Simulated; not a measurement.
# Pt3Se4K2, PBEsol: a self-consistent calculation at fixed positions

Program: an electronic-structure code (development build), plane waves with its own PAW datasets. The cell is a known structure type with other elements put in, then strained and with its atoms displaced. It was generated, and needn't be a real material.

## Input

Lengths are in Å, energies in eV and positions fractional. Keys for the starting density, mixing and convergence are left out.

```yaml
crystal:
  lattice:
    - [-5.496965, 0.111043, 3.348858]
    - [5.448751, -0.085849, 3.266917]
    - [-0.147391, 6.883129, 3.334698]
  atoms:
    - { symbol: Pt, position: [0.005687, 0.998922, 0.002705] }
    - { symbol: Se, position: [0.696411, 0.03418, 0.210595] }
    - { symbol: Se, position: [0.265005, 0.953508, 0.76192] }
    - { symbol: Se, position: [0.954421, 0.285042, 0.762903] }
    - { symbol: Se, position: [0.053836, 0.727059, 0.245773] }
    - { symbol: Pt, position: [0.988008, 0.484121, 0.01838] }
    - { symbol: Pt, position: [0.481165, 0.988697, 0.00094] }
    - { symbol: K, position: [0.66138, 0.669167, 0.682576] }
    - { symbol: K, position: [0.351268, 0.35061, 0.297643] }
kpoints:
  mp_grid: { grid: [4, 4, 3], shift: [0.0, 0.5, 0.0] }
magnetization:
  spin_polarized: false
scf:
  occupations: { method: fermi_dirac }
  lower_state_search: "off"
hamiltonian:
  pseudopotentials: { kind: paw }
  xc: pbesol
basis:
  ecutwfc: 420
```

## Result

- Free energy: -61885.2654 eV per cell, -6876.1406 eV per atom (its zero depends on the PAW datasets)
- Energy extrapolated to zero smearing: -61885.2609 eV per cell
- Valence electrons: 136
- k-points at the start of the run: 24
- Spin: not polarised

Electrons near each atom are the smooth valence density's integral over a sphere (radii in Å: Pt 1.40, Se 1.40, K 1.40). The spheres may overlap, only waves up to 11 Å⁻¹ are summed, and the values aren't ionic charges.

| Atom | Electrons |
|---|---|
| Pt 1 | 17.26 |
| Se 2 | 15.42 |
| Se 3 | 15.23 |
| Se 4 | 15.08 |
| Se 5 | 15.21 |
| Pt 6 | 17.03 |
| Pt 7 | 17.13 |
| K 8 | 7.79 |
| K 9 | 7.79 |

Long-wave Fourier components of the smooth valence density, as its integral over the cell times exp(-iG·r), in electrons:

| h k l | d, Å | Re | Im |
|---|---|---|---|
| 0 0 1 | 6.867 | 49.5 | -2.18 |
| 1 -1 0 | 5.470 | -27.0 | -1.91 |
| 1 0 1 | 5.310 | 25.3 | 2.43 |
| 0 1 0 | 5.227 | 29.3 | 1.37 |
| 1 0 0 | 5.217 | 27.7 | -2.30 |
| 0 1 1 | 5.183 | 30.9 | -0.98 |
| 1 -1 1 | 4.355 | -21.4 | 4.05 |
| 1 -1 -1 | 4.206 | -20.3 | -1.17 |
| 1 0 2 | 3.613 | 11.8 | 2.25 |
| 0 1 -1 | 3.572 | 9.68 | -3.07 |
| 0 1 2 | 3.530 | 6.80 | -2.90 |
| 1 0 -1 | 3.526 | 7.91 | -1.34 |
| 0 0 2 | 3.433 | -17.6 | -7.01 |
| 1 1 1 | 3.308 | 44.2 | -0.36 |

This state isn't known to be the ground state.
